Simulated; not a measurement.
# AgNO2Cu, r2SCAN0: a self-consistent calculation at fixed positions

Program: an electronic-structure code (development build), plane waves with its own PAW datasets. The cell is a crystal's, with a point defect. It was generated, and needn't be a real material.

## Input

Lengths are in Å, energies in eV and positions fractional. Keys for the starting density, mixing and convergence are left out.

```yaml
crystal:
  lattice:
    - [-1.84566, 3.28243, 2.751054]
    - [3.710839, -0.004145, 0.018191]
    - [1.838399, 3.300559, -2.777559]
  atoms:
    - { symbol: Ag, position: [0.981094, 0.981668, 0.007668] }
    - { symbol: "N", position: [0.37131, 0.360457, 0.634276] }
    - { symbol: O, position: [0.66437, 0.502021, 0.625162] }
    - { symbol: O, position: [0.315134, 0.478865, 0.34601] }
    - { symbol: Cu, position: [0.490496, 0.104182, 0.348342] }
kpoints:
  mp_grid: { grid: [3, 4, 3], shift: [0, 0, 0] }
magnetization:
  spin_polarized: false
scf:
  occupations: { method: fermi_dirac }
hamiltonian:
  pseudopotentials: { kind: paw }
  xc: r2scan0
basis:
  ecutwfc: 500
```

## Result

The hybrid ran on the mesh above. Its free energy and density were then corrected to a 4×6×4 mesh, by adding the change that an r2SCAN run showed between the two meshes.

- Free energy: -15745.4187 eV per cell, -3149.0837 eV per atom (its zero depends on the PAW datasets)
- Valence electrons: 55
- k-points at the start of the run: 19
- Spin: not polarised

Electrons near each atom are the smooth valence density's integral over a sphere (radii in Å: Ag 1.40, N 1.02, O 0.95, Cu 1.40). The spheres may overlap, only waves up to 11 Å⁻¹ are summed, and the values aren't ionic charges.

| Atom | Electrons |
|---|---|
| Ag 1 | 17.92 |
| N 2 | 6.03 |
| O 3 | 6.01 |
| O 4 | 5.99 |
| Cu 5 | 18.72 |

Long-wave Fourier components of the smooth valence density, as its integral over the cell times exp(-iG·r), in electrons:

| h k l | d, Å | Re | Im |
|---|---|---|---|
| 0 0 1 | 4.258 | -3.32 | -11.8 |
| 1 0 0 | 4.225 | -8.51 | -2.31 |
| 1 0 1 | 3.291 | 21.1 | 13.1 |
| 1 -1 0 | 3.236 | 10.0 | -10.1 |
| 0 1 1 | 3.229 | 7.48 | -2.64 |
| 0 1 0 | 3.098 | 13.6 | -10.6 |
| 1 -1 -1 | 3.070 | 16.2 | -4.37 |
| 1 0 -1 | 2.773 | 28.3 | -6.42 |
| 1 -1 1 | 2.263 | 9.59 | 14.2 |
| 1 1 1 | 2.249 | 23.1 | 5.13 |
| 0 1 2 | 2.248 | 14.0 | 14.2 |
| 2 -1 0 | 2.242 | 20.7 | 8.64 |
| 0 0 2 | 2.129 | 3.45 | 8.33 |
| 0 1 -1 | 2.119 | 13.5 | 15.4 |

This state isn't known to be the ground state.
